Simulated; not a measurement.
# I2Li2O4H8, r2SCAN: a self-consistent calculation at fixed positions

Program: an electronic-structure code (development build), plane waves with its own PAW datasets. The cell is a slab in vacuum. It was generated, and needn't be a real material.

## Input

Lengths are in Å, energies in eV and positions fractional. Keys for the starting density, mixing and convergence are left out.

```yaml
crystal:
  lattice:
    - [7.060368, 0.0, 0.0]
    - [0.863291, 5.552893, 0.0]
    - [0.0, 0.0, 21.13518728]
  atoms:
    - { symbol: I, position: [0.275516, 0.318132, 0.40217292] }
    - { symbol: I, position: [0.132403, 0.076219, 0.59782708] }
    - { symbol: Li, position: [0.650069, 0.458234, 0.47602332] }
    - { symbol: Li, position: [0.757527, 0.958487, 0.5228736] }
    - { symbol: O, position: [0.60699, 0.255788, 0.55760746] }
    - { symbol: O, position: [0.814529, 0.128984, 0.44846905] }
    - { symbol: O, position: [0.511644, 0.804434, 0.4919857] }
    - { symbol: O, position: [0.907365, 0.6036, 0.50428336] }
    - { symbol: H, position: [0.463442, 0.262537, 0.55186118] }
    - { symbol: H, position: [0.948656, 0.133421, 0.44430332] }
    - { symbol: H, position: [0.630647, 0.390774, 0.58815991] }
    - { symbol: H, position: [0.797296, 0.002958, 0.41580106] }
    - { symbol: H, position: [0.428974, 0.817578, 0.53716307] }
    - { symbol: H, position: [0.991971, 0.582564, 0.46633785] }
    - { symbol: H, position: [0.417807, 0.858972, 0.46594228] }
    - { symbol: H, position: [0.987653, 0.536551, 0.53363427] }
kpoints:
  mp_grid: { grid: [3, 3, 1], shift: [0.0, 0.0, 0.0] }
magnetization:
  spin_polarized: false
scf:
  occupations: { method: gaussian, width: 0.1111 }
  lower_state_search: "off"
hamiltonian:
  pseudopotentials: { kind: paw }
  xc: r2scan
efield:
  axis: 3
  dipole_correction: true
basis:
  ecutwfc: 500
```

## Result

- Free energy: -17874.1185 eV per cell, -1117.1324 eV per atom (its zero depends on the PAW datasets)
- Energy extrapolated to zero smearing: -17874.1185 eV per cell
- Valence electrons: 72
- k-points at the start of the run: 5
- Spin: not polarised

Electrons near each atom are the smooth valence density's integral over a sphere (radii in Å: I 1.40, Li 1.40, O 0.95, H 0.66). The spheres may overlap, only waves up to 11 Å⁻¹ are summed, and the values aren't ionic charges.

| Atom | Electrons |
|---|---|
| I 1 | 15.10 |
| I 2 | 15.09 |
| Li 3 | 2.88 |
| Li 4 | 3.21 |
| O 5 | 5.94 |
| O 6 | 6.01 |
| O 7 | 6.01 |
| O 8 | 6.09 |
| H 9 | 0.92 |
| H 10 | 1.07 |
| H 11 | 0.89 |
| H 12 | 0.94 |
| H 13 | 0.73 |
| H 14 | 0.97 |
| H 15 | 1.31 |
| H 16 | 1.29 |

Long-wave Fourier components of the smooth valence density, as its integral over the cell times exp(-iG·r), in electrons:

| h k l | d, Å | Re | Im |
|---|---|---|---|
| 0 0 1 | 21.135 | -63.7 | 0.07 |
| 0 0 2 | 10.568 | 42.6 | -0.05 |
| 0 0 3 | 7.045 | -17.1 | -0.11 |
| 1 0 0 | 6.977 | 3.29 | -8.99 |
| 1 0 1 | 6.625 | -3.71 | 9.47 |
| 1 0 -1 | 6.625 | -0.33 | -0.18 |
| 1 0 2 | 5.822 | 1.39 | -0.96 |
| 1 0 -2 | 5.822 | -3.63 | 13.2 |
| 0 1 0 | 5.553 | 8.02 | -21.0 |
| 0 1 1 | 5.371 | -9.24 | 25.6 |
| 0 1 -1 | 5.371 | -3.70 | 7.33 |
| 0 0 4 | 5.284 | -3.31 | 0.43 |
| 1 0 3 | 4.957 | 2.46 | -12.2 |
| 1 0 -3 | 4.957 | 6.58 | -23.4 |

This state isn't known to be the ground state.
